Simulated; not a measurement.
# BiTaP3, PBEsol: a self-consistent calculation at fixed positions

Program: an electronic-structure code (development build), plane waves with its own PAW datasets. The cell is a known structure type with other elements put in, at an estimated volume. It was generated, and needn't be a real material.

## Input

Lengths are in Å, energies in eV and positions fractional. Keys for the starting density, mixing and convergence are left out.

```yaml
crystal:
  lattice:
    - [4.530921, 0.0, 0.0]
    - [0.0, 4.530921, 0.0]
    - [0.0, 0.0, 4.530921]
  atoms:
    - { symbol: Bi, position: [0.0, 0.0, 0.0] }
    - { symbol: Ta, position: [0.5, 0.5, 0.5] }
    - { symbol: P, position: [0.0, 0.5, 0.5] }
    - { symbol: P, position: [0.5, 0.0, 0.5] }
    - { symbol: P, position: [0.5, 0.5, 0.0] }
kpoints:
  mp_grid: { grid: [4, 4, 4], shift: [0.5, 0.5, 0.5] }
magnetization:
  spin_polarized: false
scf:
  occupations: { method: methfessel_paxton, width: 0.0329 }
  lower_state_search: "off"
hamiltonian:
  pseudopotentials: { kind: paw }
  xc: pbesol
basis:
  ecutwfc: 420
```

## Result

- Free energy: -24265.7917 eV per cell, -4853.1583 eV per atom (its zero depends on the PAW datasets)
- Energy extrapolated to zero smearing: -24265.7903 eV per cell
- Valence electrons: 43
- k-points at the start of the run: 4
- Spin: not polarised

Electrons near each atom are the smooth valence density's integral over a sphere (radii in Å: Bi 1.40, Ta 1.40, P 1.39). The spheres may overlap, only waves up to 11 Å⁻¹ are summed, and the values aren't ionic charges.

| Atom | Electrons |
|---|---|
| Bi 1 | 12.64 |
| Ta 2 | 12.30 |
| P 3 | 4.83 |
| P 4 | 4.83 |
| P 5 | 4.83 |

Long-wave Fourier components of the smooth valence density, as its integral over the cell times exp(-iG·r), in electrons:

| h k l | d, Å | Re | Im |
|---|---|---|---|
| 0 0 1 | 4.531 | -1.79 | 0.00 |
| 0 1 0 | 4.531 | -1.79 | 0.00 |
| 1 0 0 | 4.531 | -1.79 | 0.00 |
| 0 1 1 | 3.204 | 13.5 | 0.00 |
| 0 1 -1 | 3.204 | 13.5 | 0.00 |
| 1 0 1 | 3.204 | 13.5 | 0.00 |
| 1 0 -1 | 3.204 | 13.5 | 0.00 |
| 1 1 0 | 3.204 | 13.5 | 0.00 |
| 1 -1 0 | 3.204 | 13.5 | 0.00 |
| 1 1 1 | 2.616 | 4.80 | 0.00 |
| 1 1 -1 | 2.616 | 4.80 | 0.00 |
| 1 -1 1 | 2.616 | 4.80 | 0.00 |
| 1 -1 -1 | 2.616 | 4.80 | 0.00 |
| 0 0 2 | 2.265 | 11.9 | 0.00 |

This state isn't known to be the ground state.
